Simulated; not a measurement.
# CuO6TeBa2, BLYP +U: a self-consistent calculation at fixed positions

Program: an electronic-structure code (development build), plane waves with its own PAW datasets. The cell is strained, with displaced atoms. It was generated, and needn't be a real material.

## Input

Lengths are in Å, energies in eV and positions fractional. Keys for the starting density, mixing and convergence are left out.

```yaml
crystal:
  lattice:
    - [0.044913, 5.450019, -0.055164]
    - [5.395832, 0.044913, 0.002047]
    - [2.71879, 2.790108, -4.165109]
  atoms:
    - { symbol: Cu, position: [0.008666, 0.994312, 0.00201] }
    - { symbol: O, position: [0.242819, 0.254231, 0.005049] }
    - { symbol: O, position: [0.266726, 0.770259, 0.982458] }
    - { symbol: O, position: [0.749654, 0.743568, 0.990755] }
    - { symbol: O, position: [0.732849, 0.235273, 0.002006] }
    - { symbol: Te, position: [0.504097, 0.492818, 0.010816] }
    - { symbol: O, position: [0.287844, 0.281672, 0.432274] }
    - { symbol: O, position: [0.729328, 0.723895, 0.555051] }
    - { symbol: Ba, position: [0.751084, 0.247639, 0.500014] }
    - { symbol: Ba, position: [0.256784, 0.762322, 0.493259] }
kpoints:
  mp_grid: { grid: [4, 4, 4], shift: [0.5, 0.5, 0.0] }
magnetization:
  spin_polarized: true
scf:
  occupations: { method: fermi_dirac }
hamiltonian:
  pseudopotentials: { kind: paw }
  xc: blyp
  hubbard:
    projectors: all-electron-ortho-atomic
    sites: [{ species: Cu, l: d, u_eff: 5.54 }]
    double_counting: amf
basis:
  ecutwfc: 420
```

## Result

- Free energy: -28985.0196 eV per cell, -2898.5020 eV per atom (its zero depends on the PAW datasets)
- Energy extrapolated to zero smearing: -28985.0196 eV per cell
- Valence electrons: 91
- k-points at the start of the run: 32
- Spin: collinear
- Total spin moment of the cell: about 1.0 μB

Electrons near each atom are the smooth valence density's integral over a sphere (radii in Å: Cu 1.40, O 0.95, Te 1.40, Ba 1.40). The spheres may overlap, only waves up to 11 Å⁻¹ are summed, and the values aren't ionic charges. The spin moments are the program's own, from other spheres that don't overlap.

| Atom | Electrons | Spin moment, μB |
|---|---|---|
| Cu 1 | 19.09 | 0.79 |
| O 2 | 5.82 | 0.03 |
| O 3 | 5.84 | 0.03 |
| O 4 | 5.88 | 0.03 |
| O 5 | 5.88 | 0.02 |
| Te 6 | 16.07 | 0.01 |
| O 7 | 5.94 | 0.01 |
| O 8 | 5.82 | 0.02 |
| Ba 9 | 7.48 | 0.00 |
| Ba 10 | 7.48 | 0.00 |

Eigenvalues of the Hubbard occupation matrices (spin up; spin down):

- Cu 1 3d: 0.98 0.98 0.99 1.00 1.00; 0.21 0.98 1.00 1.00 1.00

Long-wave Fourier components of the smooth valence density, as its integral over the cell times exp(-iG·r), in electrons:

| h k l | d, Å | Re | Im |
|---|---|---|---|
| 1 0 1 | 4.594 | 1.57 | -0.05 |
| 0 1 0 | 4.522 | 3.97 | 0.07 |
| 0 1 1 | 4.518 | 1.73 | 0.57 |
| 1 0 0 | 4.509 | 1.43 | -0.47 |
| 0 0 1 | 4.138 | 27.7 | -0.93 |
| 1 1 1 | 3.866 | 26.7 | -1.12 |
| 1 -1 0 | 3.802 | 26.6 | -2.65 |
| 1 1 2 | 2.845 | 20.8 | -1.58 |
| 1 -1 1 | 2.821 | 20.5 | -2.84 |
| 1 1 0 | 2.806 | 20.2 | -0.26 |
| 1 -1 -1 | 2.779 | 20.3 | -0.28 |
| 2 0 1 | 2.724 | 19.3 | -4.39 |
| 0 2 1 | 2.698 | 19.3 | 0.46 |
| 1 0 2 | 2.482 | 9.48 | 0.31 |

This state isn't known to be the ground state.
